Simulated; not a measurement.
# BeTe, PBE: a self-consistent calculation at fixed positions

Program: an electronic-structure code (development build), plane waves with its own PAW datasets. The cell is a slab in vacuum. It was generated, and needn't be a real material.

## Input

Lengths are in Å, energies in eV and positions fractional. Keys for the starting density, mixing and convergence are left out.

```yaml
crystal:
  lattice:
    - [3.943585, 0.0, 0.0]
    - [1.951335, -3.450803, 0.0]
    - [0.0, 0.0, 14.369562]
  atoms:
    - { symbol: Be, position: [0.078855, 0.156774, 0.070021] }
    - { symbol: Te, position: [0.397928, 0.476821, 0.137365] }
kpoints:
  mp_grid: { grid: [5, 5, 1], shift: [0.0, 0.0, 0.0] }
magnetization:
  spin_polarized: false
scf:
  occupations: { method: fermi_dirac }
  lower_state_search: "off"
hamiltonian:
  pseudopotentials: { kind: paw }
  xc: pbe
basis:
  ecutwfc: 420
```

## Result

- Free energy: -7072.3908 eV per cell, -3536.1954 eV per atom (its zero depends on the PAW datasets)
- Energy extrapolated to zero smearing: -7072.3907 eV per cell
- Valence electrons: 18
- k-points at the start of the run: 13
- Spin: not polarised

Electrons near each atom are the smooth valence density's integral over a sphere (radii in Å: Be 1.31, Te 1.40). The spheres may overlap, only waves up to 11 Å⁻¹ are summed, and the values aren't ionic charges.

| Atom | Electrons |
|---|---|
| Be 1 | 1.59 |
| Te 2 | 14.17 |

Long-wave Fourier components of the smooth valence density, as its integral over the cell times exp(-iG·r), in electrons:

| h k l | d, Å | Re | Im |
|---|---|---|---|
| 0 0 1 | 14.370 | 11.8 | -12.7 |
| 0 0 2 | 7.185 | -1.25 | -15.5 |
| 0 0 3 | 4.790 | -10.5 | -7.89 |
| 0 0 4 | 3.592 | -10.6 | 2.41 |
| 0 1 0 | 3.451 | -10.1 | -2.05 |
| 1 0 0 | 3.433 | -7.88 | -6.58 |
| 1 1 0 | 3.415 | 7.44 | 6.82 |
| 0 1 1 | 3.355 | -7.77 | 6.17 |
| 0 1 -1 | 3.355 | -4.98 | -8.98 |
| 1 0 1 | 3.339 | -9.74 | 1.73 |
| 1 0 -1 | 3.339 | -0.12 | -10.2 |
| 1 1 1 | 3.323 | 9.95 | -1.27 |
| 1 1 -1 | 3.323 | -0.46 | 9.75 |
| 0 1 2 | 3.111 | -0.19 | 9.24 |

This state isn't known to be the ground state.
